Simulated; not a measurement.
# CNOH4F, r2SCAN: a self-consistent calculation at fixed positions

Program: an electronic-structure code (development build), plane waves with its own PAW datasets. The system is an isolated atom, molecule or cluster in a periodic box.

## Input

Lengths are in Å, energies in eV and positions fractional. Keys for the starting density, mixing and convergence are left out.

```yaml
crystal:
  lattice:
    - [14.097235, 0.0, 0.0]
    - [0.0, 13.127998, 0.0]
    - [0.0, 0.0, 13.098963]
  atoms:
    - { symbol: C, position: [0.43317598, 0.521920221, 0.506872177] }
    - { symbol: "N", position: [0.509564072, 0.465204792, 0.465912717] }
    - { symbol: O, position: [0.584255694, 0.467464545, 0.54039768] }
    - { symbol: H, position: [0.378672807, 0.534353119, 0.45339386] }
    - { symbol: H, position: [0.456562421, 0.593369876, 0.541642315] }
    - { symbol: F, position: [0.398058125, 0.474268109, 0.592468539] }
    - { symbol: H, position: [0.54228819, 0.507523914, 0.407531461] }
    - { symbol: H, position: [0.621327193, 0.406630124, 0.530815318] }
kpoints:
  mp_grid: { grid: [1, 1, 1], shift: [0.0, 0.0, 0.0] }
magnetization:
  spin_polarized: false
scf:
  occupations: { method: fermi_dirac }
  lower_state_search: "off"
hamiltonian:
  pseudopotentials: { kind: paw }
  xc: r2scan
basis:
  ecutwfc: 500
```

## Result

- Free energy: -2076.0923 eV per cell, -259.5115 eV per atom (its zero depends on the PAW datasets)
- Energy extrapolated to zero smearing: -2076.0923 eV per cell
- Valence electrons: 26
- k-points at the start of the run: 1
- Spin: not polarised

Electrons near each atom are the smooth valence density's integral over a sphere (radii in Å: C 1.06, N 1.02, O 0.95, H 0.66, F 0.96). The spheres may overlap, only waves up to 11 Å⁻¹ are summed, and the values aren't ionic charges.

| Atom | Electrons |
|---|---|
| C 1 | 5.09 |
| N 2 | 5.50 |
| O 3 | 5.94 |
| H 4 | 0.94 |
| H 5 | 0.90 |
| F 6 | 6.86 |
| H 7 | 0.91 |
| H 8 | 1.07 |

Long-wave Fourier components of the smooth valence density, as its integral over the cell times exp(-iG·r), in electrons:

| h k l | d, Å | Re | Im |
|---|---|---|---|
| 1 0 0 | 14.097 | -22.4 | -2.53 |
| 0 1 0 | 13.128 | -24.8 | -2.65 |
| 0 0 1 | 13.099 | -23.7 | 4.22 |
| 1 1 0 | 9.607 | 22.1 | 4.73 |
| 1 -1 0 | 9.607 | 20.6 | 0.25 |
| 1 0 1 | 9.596 | 22.1 | -1.30 |
| 1 0 -1 | 9.596 | 19.0 | 5.11 |
| 0 1 1 | 9.273 | 23.2 | -1.68 |
| 0 1 -1 | 9.273 | 21.9 | 6.42 |
| 1 1 1 | 7.747 | -22.3 | -0.98 |
| 1 1 -1 | 7.747 | -18.3 | -6.79 |
| 1 -1 1 | 7.747 | -19.8 | 3.37 |
| 1 -1 -1 | 7.747 | -17.7 | -3.12 |
| 2 0 0 | 7.049 | 13.4 | 3.69 |

This state isn't known to be the ground state.
